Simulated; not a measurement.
# O3LaV, a composed functional: a self-consistent calculation at fixed positions

Program: an electronic-structure code (development build), plane waves with its own PAW datasets. The cell matches entry 4124856 of the Crystallography Open Database, at 1.018 times its volume per atom.

## Input

Lengths are in Å, energies in eV and positions fractional. Keys for the starting density, mixing and convergence are left out.

```yaml
crystal:
  lattice:
    - [3.933607, 0.0, 0.0]
    - [0.0, 3.933607, 0.0]
    - [0.0, 0.0, 3.933607]
  atoms:
    - { symbol: O, position: [0.5, 0.5, 0.0], spin: 0.0 }
    - { symbol: O, position: [0.0, 0.5, 0.5], spin: 0.0 }
    - { symbol: O, position: [0.5, 0.0, 0.5], spin: 0.0 }
    - { symbol: La, position: [0.0, 0.0, 0.0], spin: 0.0 }
    - { symbol: V, position: [0.5, 0.5, 0.5], spin: 2.0 }
kpoints:
  mp_grid: { grid: [5, 5, 5], shift: [0, 0, 0] }
magnetization:
  spin_polarized: true
scf:
  occupations: { method: fermi_dirac }
hamiltonian:
  pseudopotentials: { kind: paw }
  xc: { preset: r2scan0, exx: 0.372 }
basis:
  ecutwfc: 500
```

## Result

- Free energy: -10892.3461 eV per cell, -2178.4692 eV per atom (its zero depends on the PAW datasets)
- Energy extrapolated to zero smearing: -10892.3461 eV per cell
- Valence electrons: 42
- k-points at the start of the run: 10
- Spin: collinear
- Total spin moment of the cell: about 2.0 μB

Electrons near each atom are the smooth valence density's integral over a sphere (radii in Å: O 0.95, La 1.40, V 1.40). The spheres may overlap, only waves up to 11 Å⁻¹ are summed, and the values aren't ionic charges. The spin moments are the program's own, from other spheres that don't overlap.

| Atom | Electrons | Spin moment, μB |
|---|---|---|
| O 1 | 5.82 | 0.03 |
| O 2 | 5.82 | 0.03 |
| O 3 | 5.82 | 0.03 |
| La 4 | 7.94 | 0.01 |
| V 5 | 13.14 | 1.53 |

Long-wave Fourier components of the smooth valence density, as the integral over the cell of the density times exp(-iG·r), in electrons:

| h k l | d, Å | Re | Im |
|---|---|---|---|
| 0 0 1 | 3.934 | -9.18 | 0.00 |
| 0 1 0 | 3.934 | -9.18 | 0.00 |
| 1 0 0 | 3.934 | -9.18 | 0.00 |
| 0 1 1 | 2.781 | 6.91 | 0.00 |
| 0 1 -1 | 2.781 | 6.81 | 0.00 |
| 1 0 1 | 2.781 | 6.81 | 0.00 |
| 1 0 -1 | 2.781 | 6.91 | 0.00 |
| 1 1 0 | 2.781 | 6.81 | 0.00 |
| 1 -1 0 | 2.781 | 6.91 | 0.00 |
| 1 1 1 | 2.271 | 6.47 | 0.00 |
| 1 1 -1 | 2.271 | 6.47 | 0.00 |
| 1 -1 1 | 2.271 | 6.47 | 0.00 |
| 1 -1 -1 | 2.271 | 6.38 | 0.00 |
| 0 0 2 | 1.967 | 15.8 | 0.00 |

This state isn't known to be the ground state. A hybrid can settle in a wrong state on a partly filled d or f shell, so these values are doubtful.
